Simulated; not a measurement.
# V4CdGd, r2SCAN: a self-consistent calculation at fixed positions

Program: an electronic-structure code (development build), plane waves with its own PAW datasets. The cell is a known structure type with other elements put in, at an estimated volume. It was generated, and needn't be a real material.

## Input

Lengths are in Å, energies in eV and positions fractional. Keys for the starting density, mixing and convergence are left out.

```yaml
crystal:
  lattice:
    - [0.0, 3.60613206, 3.60613206]
    - [3.60613206, 0.0, 3.60613206]
    - [3.60613206, 3.60613206, 0.0]
  atoms:
    - { symbol: V, position: [0.37413, 0.37413, 0.37413] }
    - { symbol: V, position: [0.87761, 0.37413, 0.37413] }
    - { symbol: V, position: [0.37413, 0.37413, 0.87761] }
    - { symbol: V, position: [0.37413, 0.87761, 0.37413] }
    - { symbol: Cd, position: [0.0, 0.0, 0.0] }
    - { symbol: Gd, position: [0.75, 0.75, 0.75] }
kpoints:
  mp_grid: { grid: [4, 4, 4], shift: [0.0, 0.0, 0.0] }
magnetization:
  spin_polarized: false
scf:
  occupations: { method: methfessel_paxton, width: 0.1406 }
hamiltonian:
  pseudopotentials: { kind: paw }
  xc: r2scan
basis:
  ecutwfc: 500
```

## Result

- Free energy: -29271.7475 eV per cell, -4878.6246 eV per atom (its zero depends on the PAW datasets)
- Energy extrapolated to zero smearing: -29271.7460 eV per cell
- Valence electrons: 90
- k-points at the start of the run: 36 (the crystal's symmetry wasn't imposed)
- Spin: not polarised

Electrons near each atom are the smooth valence density's integral over a sphere (radii in Å: V 1.40, Cd 1.40, Gd 1.40). The spheres may overlap, only waves up to 11 Å⁻¹ are summed, and the values aren't ionic charges.

| Atom | Electrons |
|---|---|
| V 1 | 12.52 |
| V 2 | 12.52 |
| V 3 | 12.52 |
| V 4 | 12.52 |
| Cd 5 | 19.04 |
| Gd 6 | 16.17 |

Long-wave Fourier components of the smooth valence density, as its integral over the cell times exp(-iG·r), in electrons:

| h k l | d, Å | Re | Im |
|---|---|---|---|
| 0 0 1 | 4.164 | 1.89 | -1.34 |
| 0 1 0 | 4.164 | 1.90 | -1.35 |
| 1 0 0 | 4.164 | 1.90 | -1.35 |
| 1 1 1 | 4.164 | 1.90 | 1.35 |
| 0 1 1 | 3.606 | 2.52 | 0.00 |
| 1 0 1 | 3.606 | 2.52 | 0.00 |
| 1 1 0 | 3.606 | 2.52 | 0.00 |
| 0 1 -1 | 2.550 | 21.0 | 0.01 |
| 1 0 -1 | 2.550 | 21.0 | 0.01 |
| 1 1 2 | 2.550 | 21.0 | -0.01 |
| 1 -1 0 | 2.550 | 21.0 | 0.00 |
| 1 2 1 | 2.550 | 21.0 | 0.00 |
| 2 1 1 | 2.550 | 21.0 | 0.00 |
| 0 1 2 | 2.175 | 18.9 | -16.1 |

This state isn't known to be the ground state.
